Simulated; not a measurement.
# YNb6Sn6, r2SCAN: a self-consistent calculation at fixed positions

Program: an electronic-structure code (development build), plane waves with its own PAW datasets. The cell is strained, with displaced atoms. It was generated, and needn't be a real material.

## Input

Lengths are in Å, energies in eV and positions fractional. Keys for the starting density, mixing and convergence are left out.

```yaml
crystal:
  lattice:
    - [2.822994, 4.85553, -0.079891]
    - [-2.812831, 4.849662, 0.005616]
    - [-0.141281, -0.070854, 9.258271]
  atoms:
    - { symbol: "Y", position: [0.004887, 0.010252, 0.476287] }
    - { symbol: Nb, position: [0.466775, 0.491492, 0.283599] }
    - { symbol: Nb, position: [0.503282, 0.970698, 0.242684] }
    - { symbol: Nb, position: [0.014121, 0.477331, 0.251258] }
    - { symbol: Nb, position: [0.957682, 0.519316, 0.714852] }
    - { symbol: Nb, position: [0.534151, 0.980959, 0.742765] }
    - { symbol: Nb, position: [0.510142, 0.491953, 0.740015] }
    - { symbol: Sn, position: [0.928616, 0.045207, 0.17586] }
    - { symbol: Sn, position: [0.987566, 0.010231, 0.850936] }
    - { symbol: Sn, position: [0.726512, 0.663685, 0.991967] }
    - { symbol: Sn, position: [0.290105, 0.404832, 0.977658] }
    - { symbol: Sn, position: [0.644387, 0.620126, 0.49733] }
    - { symbol: Sn, position: [0.391348, 0.31173, 0.498456] }
kpoints:
  mp_grid: { grid: [4, 4, 2], shift: [0.5, 0.0, 0.5] }
magnetization:
  spin_polarized: false
scf:
  occupations: { method: fermi_dirac }
  lower_state_search: "off"
hamiltonian:
  pseudopotentials: { kind: paw }
  xc: r2scan
basis:
  ecutwfc: 500
```

## Result

- Free energy: -67470.6507 eV per cell, -5190.0501 eV per atom (its zero depends on the PAW datasets)
- Energy extrapolated to zero smearing: -67470.5473 eV per cell
- Valence electrons: 173
- k-points at the start of the run: 16
- Spin: not polarised

Electrons near each atom are the smooth valence density's integral over a sphere (radii in Å: Y 1.40, Nb 1.40, Sn 1.40). The spheres may overlap, only waves up to 11 Å⁻¹ are summed, and the values aren't ionic charges.

| Atom | Electrons |
|---|---|
| Y 1 | 8.99 |
| Nb 2 | 11.92 |
| Nb 3 | 11.50 |
| Nb 4 | 11.60 |
| Nb 5 | 11.73 |
| Nb 6 | 11.62 |
| Nb 7 | 11.74 |
| Sn 8 | 12.59 |
| Sn 9 | 12.40 |
| Sn 10 | 12.57 |
| Sn 11 | 12.48 |
| Sn 12 | 13.00 |
| Sn 13 | 12.94 |

Long-wave Fourier components of the smooth valence density, as its integral over the cell times exp(-iG·r), in electrons:

| h k l | d, Å | Re | Im |
|---|---|---|---|
| 0 0 1 | 9.254 | -2.45 | -0.54 |
| 1 0 0 | 4.876 | -10.7 | 10.1 |
| 0 1 0 | 4.869 | -17.5 | -2.00 |
| 1 1 0 | 4.852 | -6.45 | 3.95 |
| 0 0 2 | 4.627 | -15.9 | 5.62 |
| 1 0 -1 | 4.376 | 17.5 | 3.24 |
| 0 1 1 | 4.342 | 2.13 | 1.47 |
| 1 1 -1 | 4.324 | -5.51 | 6.80 |
| 0 1 -1 | 4.276 | 9.38 | 7.15 |
| 1 1 1 | 4.271 | -3.21 | 2.67 |
| 1 0 1 | 4.255 | 10.8 | -0.91 |
| 1 0 -2 | 3.415 | -8.32 | -1.75 |
| 0 1 2 | 3.386 | -9.74 | 0.73 |
| 1 1 -2 | 3.374 | 1.56 | -7.53 |

This state isn't known to be the ground state.
